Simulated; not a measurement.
# F6CrI, r2SCAN with spin-orbit coupling: a self-consistent calculation at fixed positions

Program: an electronic-structure code (development build), plane waves with its own PAW datasets. The cell is a known structure type with other elements put in, at an estimated volume. It was generated, and needn't be a real material.

## Input

Lengths are in Å, energies in eV and positions fractional. Keys for the starting density, mixing and convergence are left out.

```yaml
crystal:
  lattice:
    - [5.392948, 0.0, 0.0]
    - [-2.696474, 4.670432, 0.0]
    - [0.0, -3.113618, 5.000676]
  atoms:
    - { symbol: F, position: [0.2385, 0.857, 0.7855] }
    - { symbol: F, position: [0.9285, 0.167, 0.7855] }
    - { symbol: F, position: [0.6185, 0.547, 0.7855] }
    - { symbol: F, position: [0.7615, 0.143, 0.2145] }
    - { symbol: F, position: [0.0715, 0.833, 0.2145] }
    - { symbol: F, position: [0.3815, 0.453, 0.2145] }
    - { symbol: Cr, position: [0.0, 0.0, 0.0] }
    - { symbol: I, position: [0.5, 0.0, 0.5] }
kpoints:
  mp_grid: { grid: [4, 5, 4], shift: [0.0, 0.0, 0.5] }
magnetization:
  noncollinear: true
  spin_orbit: true
scf:
  occupations: { method: fermi_dirac, width: 0.0462 }
hamiltonian:
  pseudopotentials: { kind: paw_fr }
  xc: r2scan
basis:
  ecutwfc: 500
```

## Result

- Free energy: -15750.9981 eV per cell, -1968.8748 eV per atom (its zero depends on the PAW datasets)
- Energy extrapolated to zero smearing: -15750.9609 eV per cell
- Valence electrons: 73
- k-points at the start of the run: 40
- Spin: spinor wavefunctions, with every site's spin moment under 0.01 μB

Electrons near each atom are the smooth valence density's integral over a sphere (radii in Å: F 0.96, Cr 1.40, I 1.40). The spheres may overlap, only waves up to 11 Å⁻¹ are summed, and the values aren't ionic charges.

| Atom | Electrons |
|---|---|
| F 1 | 6.66 |
| F 2 | 6.66 |
| F 3 | 6.66 |
| F 4 | 6.66 |
| F 5 | 6.66 |
| F 6 | 6.66 |
| Cr 7 | 13.55 |
| I 8 | 14.61 |

Long-wave Fourier components of the smooth valence density, as its integral over the cell times exp(-iG·r), in electrons:

| h k l | d, Å | Re | Im |
|---|---|---|---|
| 0 0 1 | 5.001 | 6.73 | 0.00 |
| 0 1 -1 | 4.459 | 1.36 | 0.00 |
| 1 0 0 | 4.459 | 1.36 | 0.00 |
| 1 -1 0 | 4.459 | 1.36 | 0.00 |
| 0 1 0 | 3.965 | 24.4 | 0.00 |
| 1 0 -1 | 3.965 | 24.4 | 0.00 |
| 1 -1 1 | 3.965 | 24.4 | 0.00 |
| 0 1 -2 | 2.924 | 18.1 | 0.00 |
| 1 0 1 | 2.924 | 18.1 | 0.00 |
| 1 -1 -1 | 2.924 | 18.1 | 0.00 |
| 1 1 -1 | 2.696 | 2.55 | 0.00 |
| 1 -2 1 | 2.696 | 2.55 | 0.00 |
| 2 -1 0 | 2.696 | 2.55 | 0.00 |
| 0 1 1 | 2.524 | -2.08 | 0.00 |

A later search on this cell and these settings reached a state 307 meV per atom lower, so the state above isn't the ground state.
